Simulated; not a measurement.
# Ge12O24, LDA +U: a self-consistent calculation at fixed positions

Program: an electronic-structure code (development build), plane waves with its own PAW datasets. The cell is a crystal's, with a point defect. It was generated, and needn't be a real material.

## Input

Lengths are in Å, energies in eV and positions fractional. Keys for the starting density, mixing and convergence are left out.

```yaml
crystal:
  lattice:
    - [4.36939543, 4.36939543, 0.0]
    - [-4.36939543, 4.36939543, 0.0]
    - [0.0, 0.0, 8.65140295]
  atoms:
    - { symbol: Ge, position: [0.0, 0.008517994, 0.007243192] }
    - { symbol: Ge, position: [0.0, 0.0, 0.333333333] }
    - { symbol: Ge, position: [0.0, 0.008517994, 0.659423474] }
    - { symbol: Ge, position: [0.5, 0.5, 0.0] }
    - { symbol: Ge, position: [0.5, 0.5, 0.333333333] }
    - { symbol: Ge, position: [0.5, 0.5, 0.666666667] }
    - { symbol: Ge, position: [0.5, 0.0, 0.166666667] }
    - { symbol: Ge, position: [0.5, 0.0, 0.5] }
    - { symbol: Ge, position: [0.5, 0.0, 0.833333333] }
    - { symbol: Ge, position: [0.0, 0.5, 0.166666667] }
    - { symbol: Ge, position: [0.0, 0.5, 0.5] }
    - { symbol: Ge, position: [0.0, 0.486756291, 0.833333333] }
    - { symbol: O, position: [0.304, 0.0, 0.0] }
    - { symbol: O, position: [0.304, 0.0, 0.333333333] }
    - { symbol: O, position: [0.304, 0.0, 0.666666667] }
    - { symbol: O, position: [0.804, 0.5, 0.0] }
    - { symbol: O, position: [0.804, 0.5, 0.333333333] }
    - { symbol: O, position: [0.804, 0.5, 0.666666667] }
    - { symbol: O, position: [0.696, 0.0, 0.0] }
    - { symbol: O, position: [0.696, 0.0, 0.333333333] }
    - { symbol: O, position: [0.696, 0.0, 0.666666667] }
    - { symbol: O, position: [0.196, 0.5, 0.0] }
    - { symbol: O, position: [0.196, 0.5, 0.333333333] }
    - { symbol: O, position: [0.196, 0.5, 0.666666667] }
    - { symbol: O, position: [0.5, 0.696, 0.166666667] }
    - { symbol: O, position: [0.5, 0.696, 0.5] }
    - { symbol: O, position: [0.5, 0.696, 0.833333333] }
    - { symbol: O, position: [0.0, 0.196, 0.166666667] }
    - { symbol: O, position: [0.0, 0.196, 0.5] }
    - { symbol: O, position: [0.0, 0.196, 0.833333333] }
    - { symbol: O, position: [0.5, 0.304, 0.166666667] }
    - { symbol: O, position: [0.5, 0.304, 0.5] }
    - { symbol: O, position: [0.5, 0.304, 0.833333333] }
    - { symbol: O, position: [0.0, 0.804, 0.166666667] }
    - { symbol: O, position: [0.0, 0.804, 0.5] }
    - { symbol: O, position: [0.0, 0.804, 0.833333333], spin: 1.0 }
kpoints:
  mp_grid: { grid: [3, 3, 2], shift: [0.5, 0.5, 0.0] }
magnetization:
  spin_polarized: true
scf:
  occupations: { method: fermi_dirac }
hamiltonian:
  pseudopotentials: { kind: paw }
  xc: lda
  hubbard:
    projectors: all-electron-ortho-atomic
    sites: [{ species: O, l: p, u_eff: 8.82 }]
basis:
  ecutwfc: 420
total_charge: 1
```

## Result

- Free energy: -63848.0092 eV per cell, -1773.5558 eV per atom (its zero depends on the PAW datasets)
- Energy extrapolated to zero smearing: -63848.0092 eV per cell
- Valence electrons: 311
- k-points at the start of the run: 8
- Spin: collinear

Electrons near each atom are the smooth valence density's integral over a sphere (radii in Å: Ge 1.40, O 0.95). The spheres may overlap, only waves up to 11 Å⁻¹ are summed, and the values aren't ionic charges. The spin moments are the program's own, from other spheres that don't overlap.

| Atom | Electrons | Spin moment, μB |
|---|---|---|
| Ge 1 | 14.48 | 0.00 |
| Ge 2 | 14.44 | 0.00 |
| Ge 3 | 14.48 | 0.00 |
| Ge 4 | 14.43 | 0.00 |
| Ge 5 | 14.42 | 0.00 |
| Ge 6 | 14.43 | 0.00 |
| Ge 7 | 14.42 | 0.00 |
| Ge 8 | 14.42 | 0.00 |
| Ge 9 | 14.44 | 0.00 |
| Ge 10 | 14.43 | 0.00 |
| Ge 11 | 14.43 | 0.00 |
| Ge 12 | 14.49 | 0.00 |
| O 13 | 5.89 | 0.01 |
| O 14 | 5.89 | 0.00 |
| O 15 | 5.89 | 0.01 |
| O 16 | 5.89 | 0.00 |
| O 17 | 5.89 | 0.00 |
| O 18 | 5.89 | 0.00 |
| O 19 | 5.89 | 0.01 |
| O 20 | 5.89 | 0.00 |
| O 21 | 5.89 | 0.01 |
| O 22 | 5.89 | 0.00 |
| O 23 | 5.89 | 0.00 |
| O 24 | 5.89 | 0.00 |
| O 25 | 5.89 | 0.00 |
| O 26 | 5.89 | 0.00 |
| O 27 | 5.89 | 0.00 |
| O 28 | 5.93 | 0.00 |
| O 29 | 5.93 | 0.00 |
| O 30 | 5.92 | 0.00 |
| O 31 | 5.89 | 0.00 |
| O 32 | 5.89 | 0.00 |
| O 33 | 5.90 | 0.00 |
| O 34 | 5.90 | 0.00 |
| O 35 | 5.90 | 0.00 |
| O 36 | 5.55 | 0.82 |

Long-wave Fourier components of the smooth valence density, as its integral over the cell times exp(-iG·r), in electrons:

| h k l | d, Å | Re | Im |
|---|---|---|---|
| 0 0 1 | 8.651 | -0.64 | -1.11 |
| 0 1 0 | 6.179 | -0.12 | -2.52 |
| 1 0 0 | 6.179 | -0.31 | 0.00 |
| 0 1 1 | 5.028 | 1.07 | -1.79 |
| 0 1 -1 | 5.028 | -2.08 | -0.03 |
| 1 0 1 | 5.028 | -0.60 | -1.03 |
| 1 0 -1 | 5.028 | -0.60 | 1.03 |
| 1 1 0 | 4.369 | -0.08 | -2.34 |
| 1 -1 0 | 4.369 | -0.08 | 2.34 |
| 0 0 2 | 4.326 | 1.00 | -1.73 |
| 1 1 1 | 3.900 | 0.98 | -1.63 |
| 1 1 -1 | 3.900 | -1.91 | -0.04 |
| 1 -1 1 | 3.900 | -1.91 | 0.04 |
| 1 -1 -1 | 3.900 | 0.98 | 1.63 |

This state isn't known to be the ground state.
